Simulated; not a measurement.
# I2F2Cl2, PBE0: a self-consistent calculation at fixed positions

Program: an electronic-structure code (development build), plane waves with its own PAW datasets. The cell is a known structure type with other elements put in, then strained and with its atoms displaced. It was generated, and needn't be a real material.

## Input

Lengths are in Å, energies in eV and positions fractional. Keys for the starting density, mixing and convergence are left out.

```yaml
crystal:
  lattice:
    - [4.161621, -0.016917, 0.012387]
    - [-0.014661, 3.591878, 0.020917]
    - [0.024621, 0.047972, 8.21066]
  atoms:
    - { symbol: I, position: [0.961848, 0.527449, 0.133157] }
    - { symbol: I, position: [0.548648, 0.880012, 0.878765] }
    - { symbol: F, position: [0.008741, 0.04143, 0.946948] }
    - { symbol: F, position: [0.48956, 0.472055, 0.040752] }
    - { symbol: Cl, position: [0.988715, 0.085096, 0.336617] }
    - { symbol: Cl, position: [0.482363, 0.472965, 0.671128] }
kpoints:
  mp_grid: { grid: [3, 3, 1], shift: [0, 0, 0] }
magnetization:
  spin_polarized: false
scf:
  occupations: { method: fermi_dirac }
hamiltonian:
  pseudopotentials: { kind: paw }
  xc: pbe0
basis:
  ecutwfc: 420
```

## Result

The hybrid ran on the mesh above. Its free energy and density were then corrected to a 4×5×3 mesh, by adding the change that a PBE run showed between the two meshes.

- Free energy: -18797.7460 eV per cell, -3132.9577 eV per atom (its zero depends on the PAW datasets)
- Valence electrons: 62
- k-points at the start of the run: 5
- Spin: not polarised

Electrons near each atom are the smooth valence density's integral over a sphere (radii in Å: I 1.40, F 0.96, Cl 1.28). The spheres may overlap, only waves up to 11 Å⁻¹ are summed, and the values aren't ionic charges.

| Atom | Electrons |
|---|---|
| I 1 | 15.27 |
| I 2 | 15.37 |
| F 3 | 6.83 |
| F 4 | 6.88 |
| Cl 5 | 6.31 |
| Cl 6 | 6.30 |

Long-wave Fourier components of the smooth valence density, as its integral over the cell times exp(-iG·r), in electrons:

| h k l | d, Å | Re | Im |
|---|---|---|---|
| 0 0 1 | 8.210 | 28.2 | -0.17 |
| 1 0 0 | 4.162 | 0.42 | 5.81 |
| 0 0 2 | 4.105 | 4.47 | 1.05 |
| 1 0 1 | 3.721 | -0.33 | -16.5 |
| 1 0 -1 | 3.703 | -0.99 | 23.9 |
| 0 1 0 | 3.592 | -3.57 | 4.40 |
| 0 1 1 | 3.305 | -6.10 | 15.9 |
| 0 1 -1 | 3.276 | 3.05 | -4.67 |
| 1 0 2 | 2.931 | -2.68 | -7.81 |
| 1 0 -2 | 2.914 | -0.39 | 6.48 |
| 0 0 3 | 2.737 | -1.00 | 1.82 |
| 1 -1 0 | 2.730 | 2.72 | 6.31 |
| 0 1 2 | 2.719 | -2.20 | 25.2 |
| 1 1 0 | 2.708 | -2.26 | -5.56 |

This state isn't known to be the ground state.
